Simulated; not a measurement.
# Sb2Au2Na4, r2SCAN: a self-consistent calculation at fixed positions

Program: an electronic-structure code (development build), plane waves with its own PAW datasets. The cell is strained, with displaced atoms. It was generated, and needn't be a real material.

## Input

Lengths are in Å, energies in eV and positions fractional. Keys for the starting density, mixing and convergence are left out.

```yaml
crystal:
  lattice:
    - [4.57646, 3.727641, -0.005222]
    - [4.571686, -3.721783, -0.004818]
    - [0.00632, 0.000312, -5.756182]
  atoms:
    - { symbol: Sb, position: [0.205069, 0.75892, 0.807772] }
    - { symbol: Sb, position: [0.770473, 0.221733, 0.265407] }
    - { symbol: Au, position: [0.445552, 0.48226, 0.008143] }
    - { symbol: Au, position: [0.524452, 0.489281, 0.509139] }
    - { symbol: Na, position: [0.656435, 0.990671, 0.706931] }
    - { symbol: Na, position: [0.352371, 0.06947, 0.24122] }
    - { symbol: Na, position: [0.973168, 0.64517, 0.248419] }
    - { symbol: Na, position: [0.990803, 0.313909, 0.665685] }
kpoints:
  mp_grid: { grid: [3, 3, 3], shift: [0.0, 0.0, 0.0] }
magnetization:
  spin_polarized: false
scf:
  occupations: { method: fermi_dirac }
  lower_state_search: "off"
hamiltonian:
  pseudopotentials: { kind: paw }
  xc: r2scan
basis:
  ecutwfc: 500
```

## Result

- Free energy: -45281.7120 eV per cell, -5660.2140 eV per atom (its zero depends on the PAW datasets)
- Energy extrapolated to zero smearing: -45281.7093 eV per cell
- Valence electrons: 104
- k-points at the start of the run: 14
- Spin: not polarised

Electrons near each atom are the smooth valence density's integral over a sphere (radii in Å: Sb 1.40, Au 1.40, Na 1.40). The spheres may overlap, only waves up to 11 Å⁻¹ are summed, and the values aren't ionic charges.

| Atom | Electrons |
|---|---|
| Sb 1 | 13.50 |
| Sb 2 | 13.49 |
| Au 3 | 18.19 |
| Au 4 | 18.05 |
| Na 5 | 8.27 |
| Na 6 | 8.31 |
| Na 7 | 8.29 |
| Na 8 | 8.34 |

Long-wave Fourier components of the smooth valence density, as the integral over the cell of the density times exp(-iG·r), in electrons:

| h k l | d, Å | Re | Im |
|---|---|---|---|
| 1 0 0 | 5.780 | -20.0 | -0.53 |
| 0 1 0 | 5.773 | -22.7 | -6.74 |
| 0 0 1 | 5.756 | -2.34 | -2.06 |
| 1 1 0 | 4.574 | 32.7 | 9.09 |
| 1 0 1 | 4.082 | 8.37 | -13.3 |
| 0 1 1 | 4.079 | -13.2 | 8.51 |
| 1 0 -1 | 4.076 | -10.7 | -15.1 |
| 0 1 -1 | 4.074 | 13.0 | 6.54 |
| 1 -1 0 | 3.725 | -4.79 | -0.94 |
| 1 1 1 | 3.585 | 3.61 | 14.1 |
| 1 1 -1 | 3.577 | 2.61 | 4.92 |
| 1 -1 1 | 3.127 | -17.2 | -1.50 |
| 1 -1 -1 | 3.127 | 17.4 | -0.35 |
| 2 0 0 | 2.890 | 12.4 | 4.47 |

This state isn't known to be the ground state.
